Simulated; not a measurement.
# Mn2Cr4O8, a composed functional: a self-consistent calculation at fixed positions

Program: an electronic-structure code (development build), plane waves with its own PAW datasets. The cell is a known structure type with other elements put in, at an estimated volume. It was generated, and needn't be a real material.

## Input

Lengths are in Å, energies in eV and positions fractional. Keys for the starting density, mixing and convergence are left out.

```yaml
crystal:
  lattice:
    - [0.0, 4.19945237, 4.19945237]
    - [4.19945237, 0.0, 4.19945237]
    - [4.19945237, 4.19945237, 0.0]
  atoms:
    - { symbol: Mn, position: [0.125, 0.125, 0.125] }
    - { symbol: Mn, position: [0.875, 0.875, 0.875] }
    - { symbol: Cr, position: [0.5, 0.5, 0.5] }
    - { symbol: Cr, position: [0.0, 0.5, 0.5] }
    - { symbol: Cr, position: [0.5, 0.5, 0.0] }
    - { symbol: Cr, position: [0.5, 0.0, 0.5] }
    - { symbol: O, position: [0.2611, 0.2611, 0.2611] }
    - { symbol: O, position: [0.2833, 0.7389, 0.7389] }
    - { symbol: O, position: [0.2611, 0.2611, 0.7167] }
    - { symbol: O, position: [0.7389, 0.2833, 0.7389] }
    - { symbol: O, position: [0.7167, 0.2611, 0.2611] }
    - { symbol: O, position: [0.7389, 0.7389, 0.7389] }
    - { symbol: O, position: [0.2611, 0.7167, 0.2611] }
    - { symbol: O, position: [0.7389, 0.7389, 0.2833] }
kpoints:
  mp_grid: { grid: [4, 4, 4], shift: [0.0, 0.0, 0.0] }
magnetization:
  spin_polarized: false
scf:
  occupations: { method: fermi_dirac }
  lower_state_search: "off"
hamiltonian:
  pseudopotentials: { kind: paw }
  xc: { exchange: { rpbe: 0.42, pbe: 0.58 }, correlation: vwn5 }
basis:
  ecutwfc: 420
```

## Result

- Free energy: -26084.1045 eV per cell, -1863.1503 eV per atom (its zero depends on the PAW datasets)
- Energy extrapolated to zero smearing: -26083.7231 eV per cell
- Valence electrons: 134
- k-points at the start of the run: 8
- Spin: not polarised

Electrons near each atom are the smooth valence density's integral over a sphere (radii in Å: Mn 1.40, Cr 1.40, O 0.95). The spheres may overlap, only waves up to 11 Å⁻¹ are summed, and the values aren't ionic charges.

| Atom | Electrons |
|---|---|
| Mn 1 | 14.73 |
| Mn 2 | 14.73 |
| Cr 3 | 14.00 |
| Cr 4 | 14.00 |
| Cr 5 | 14.00 |
| Cr 6 | 14.00 |
| O 7 | 5.76 |
| O 8 | 5.76 |
| O 9 | 5.76 |
| O 10 | 5.76 |
| O 11 | 5.76 |
| O 12 | 5.76 |
| O 13 | 5.76 |
| O 14 | 5.76 |

Long-wave Fourier components of the smooth valence density, as its integral over the cell times exp(-iG·r), in electrons:

| h k l | d, Å | Re | Im |
|---|---|---|---|
| 0 0 1 | 4.849 | -9.88 | 0.00 |
| 0 1 0 | 4.849 | -9.88 | 0.00 |
| 1 0 0 | 4.849 | -9.88 | 0.00 |
| 1 1 1 | 4.849 | 9.88 | 0.00 |
| 0 1 -1 | 2.970 | 21.3 | 0.00 |
| 1 0 -1 | 2.970 | 21.3 | 0.00 |
| 1 1 2 | 2.970 | -21.3 | 0.00 |
| 1 2 1 | 2.970 | -21.3 | 0.00 |
| 1 -1 0 | 2.970 | 21.3 | 0.00 |
| 2 1 1 | 2.970 | -21.3 | 0.00 |
| 0 1 2 | 2.532 | -28.7 | 0.00 |
| 0 2 1 | 2.532 | -28.7 | 0.00 |
| 1 0 2 | 2.532 | -28.7 | 0.00 |
| 1 1 -1 | 2.532 | 28.7 | 0.00 |

This state isn't known to be the ground state.
